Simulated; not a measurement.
# In4Pd4, LDA +U with spin-orbit coupling: a self-consistent calculation at fixed positions

Program: an electronic-structure code (development build), plane waves with its own PAW datasets. The cell is a known structure type with other elements put in, at an estimated volume. It was generated, and needn't be a real material.

## Input

Lengths are in Å, energies in eV and positions fractional. Keys for the starting density, mixing and convergence are left out.

```yaml
crystal:
  lattice:
    - [7.977766, 0.0, 0.0]
    - [1.994442, -5.3577, 0.0]
    - [0.0, 0.0, -4.123246]
  atoms:
    - { symbol: In, position: [0.199, 0.204, 0.75] }
    - { symbol: In, position: [0.699, 0.204, 0.75] }
    - { symbol: In, position: [0.301, 0.796, 0.25] }
    - { symbol: In, position: [0.801, 0.796, 0.25] }
    - { symbol: Pd, position: [0.0725, 0.71, 0.75], spin: 1, spin_axis: [0.0, 0.0, -1.0] }
    - { symbol: Pd, position: [0.5725, 0.71, 0.75], spin: 1, spin_axis: [0.0, 0.0, -1.0] }
    - { symbol: Pd, position: [0.4275, 0.29, 0.25], spin: 1, spin_axis: [0.0, 0.0, -1.0] }
    - { symbol: Pd, position: [0.9275, 0.29, 0.25], spin: 1, spin_axis: [0.0, 0.0, -1.0] }
kpoints:
  mp_grid: { grid: [3, 4, 5], shift: [0.0, 0.0, 0.0] }
magnetization:
  noncollinear: true
  spin_orbit: true
scf:
  occupations: { method: fermi_dirac }
hamiltonian:
  pseudopotentials: { kind: paw_fr }
  xc: lda
  hubbard:
    projectors: all-electron-ortho-atomic
    sites: [{ species: Pd, l: d, u_eff: 1.57 }]
basis:
  ecutwfc: 420
```

## Result

- Free energy: -49221.1051 eV per cell, -6152.6381 eV per atom (its zero depends on the PAW datasets)
- Energy extrapolated to zero smearing: -49221.0528 eV per cell
- Valence electrons: 124
- k-points at the start of the run: 21
- Spin: spinor wavefunctions, with every site's spin moment under 0.01 μB

Electrons near each atom are the smooth valence density's integral over a sphere (radii in Å: In 1.40, Pd 1.40). The spheres may overlap, only waves up to 11 Å⁻¹ are summed, and the values aren't ionic charges.

| Atom | Electrons |
|---|---|
| In 1 | 11.43 |
| In 2 | 11.43 |
| In 3 | 11.43 |
| In 4 | 11.43 |
| Pd 5 | 17.13 |
| Pd 6 | 17.13 |
| Pd 7 | 17.13 |
| Pd 8 | 17.13 |

Eigenvalues of the Hubbard occupation matrices (spin and orbital together):

- Pd 5 4d: 0.91 0.91 0.92 0.92 0.95 0.95 0.97 0.97 0.98 0.98
- Pd 6 4d: 0.91 0.91 0.92 0.92 0.95 0.95 0.97 0.97 0.98 0.98
- Pd 7 4d: 0.91 0.91 0.92 0.92 0.95 0.95 0.97 0.97 0.98 0.98
- Pd 8 4d: 0.91 0.91 0.92 0.92 0.95 0.95 0.97 0.97 0.98 0.98

Long-wave Fourier components of the smooth valence density, as its integral over the cell times exp(-iG·r), in electrons:

| h k l | d, Å | Re | Im |
|---|---|---|---|
| 0 1 0 | 5.358 | -3.46 | 0.00 |
| 2 1 0 | 3.738 | 4.62 | 0.00 |
| 2 0 0 | 3.738 | 4.63 | 0.00 |
| 0 1 1 | 3.268 | -17.2 | 0.00 |
| 0 1 -1 | 3.268 | 17.2 | 0.00 |
| 2 1 1 | 2.769 | -51.0 | 0.00 |
| 2 1 -1 | 2.769 | 51.0 | 0.00 |
| 2 0 1 | 2.769 | 51.0 | 0.00 |
| 2 0 -1 | 2.769 | -51.0 | 0.00 |
| 0 2 0 | 2.679 | -59.5 | 0.00 |
| 2 2 0 | 2.661 | -29.2 | 0.00 |
| 2 -1 0 | 2.661 | -29.2 | 0.00 |
| 0 2 1 | 2.246 | 28.8 | 0.00 |
| 0 2 -1 | 2.246 | -28.8 | 0.00 |

This state isn't known to be the ground state.
